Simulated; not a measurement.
# Sr2Si2Al2, PBEsol: a self-consistent calculation at fixed positions

Program: an electronic-structure code (development build), plane waves with its own PAW datasets. The cell is a crystal's, with a point defect. It was generated, and needn't be a real material.

## Input

Lengths are in Å, energies in eV and positions fractional. Keys for the starting density, mixing and convergence are left out.

```yaml
crystal:
  lattice:
    - [0.017494, 0.040296, 4.991866]
    - [4.204976, 0.037293, 0.014475]
    - [2.180542, 9.292244, -2.411094]
  atoms:
    - { symbol: Sr, position: [0.014569, 0.525587, 0.006645] }
    - { symbol: Si, position: [0.369787, 0.632472, 0.734264] }
    - { symbol: Si, position: [0.63179, 0.358541, 0.280586] }
    - { symbol: Al, position: [0.444168, 0.086301, 0.874921] }
    - { symbol: Al, position: [0.575359, 0.983001, 0.142224] }
    - { symbol: Sr, position: [0.812611, 0.206001, 0.616426] }
kpoints:
  mp_grid: { grid: [4, 5, 2], shift: [0.5, 0.0, 0.0] }
magnetization:
  spin_polarized: false
scf:
  occupations: { method: fermi_dirac }
  lower_state_search: "off"
hamiltonian:
  pseudopotentials: { kind: paw }
  xc: pbesol
basis:
  ecutwfc: 420
```

## Result

- Free energy: -9276.3895 eV per cell, -1546.0649 eV per atom (its zero depends on the PAW datasets)
- Energy extrapolated to zero smearing: -9276.3303 eV per cell
- Valence electrons: 34
- k-points at the start of the run: 20
- Spin: not polarised

Electrons near each atom are the smooth valence density's integral over a sphere (radii in Å: Sr 1.40, Si 1.40, Al 1.40). The spheres may overlap, only waves up to 11 Å⁻¹ are summed, and the values aren't ionic charges.

| Atom | Electrons |
|---|---|
| Sr 1 | 8.01 |
| Si 2 | 3.19 |
| Si 3 | 3.13 |
| Al 4 | 2.18 |
| Al 5 | 2.17 |
| Sr 6 | 7.98 |

Long-wave Fourier components of the smooth valence density, as its integral over the cell times exp(-iG·r), in electrons:

| h k l | d, Å | Re | Im |
|---|---|---|---|
| 0 0 1 | 9.292 | 4.69 | 5.45 |
| 1 0 0 | 4.840 | 3.15 | 5.90 |
| 1 0 -1 | 4.801 | 3.12 | -6.91 |
| 0 0 2 | 4.646 | 2.50 | -6.71 |
| 0 1 1 | 4.117 | -4.06 | 6.19 |
| 0 1 0 | 4.085 | -4.83 | -5.52 |
| 1 0 1 | 3.918 | 2.96 | -3.40 |
| 1 0 -2 | 3.856 | 3.24 | 2.97 |
| 0 1 2 | 3.508 | -7.33 | -0.98 |
| 0 1 -1 | 3.450 | -6.60 | 3.58 |
| 1 1 0 | 3.226 | 1.57 | 1.10 |
| 1 -1 -1 | 3.205 | 1.43 | -0.50 |
| 0 0 3 | 3.097 | 7.74 | 3.09 |
| 1 1 1 | 3.071 | -8.60 | 5.14 |

This state isn't known to be the ground state.
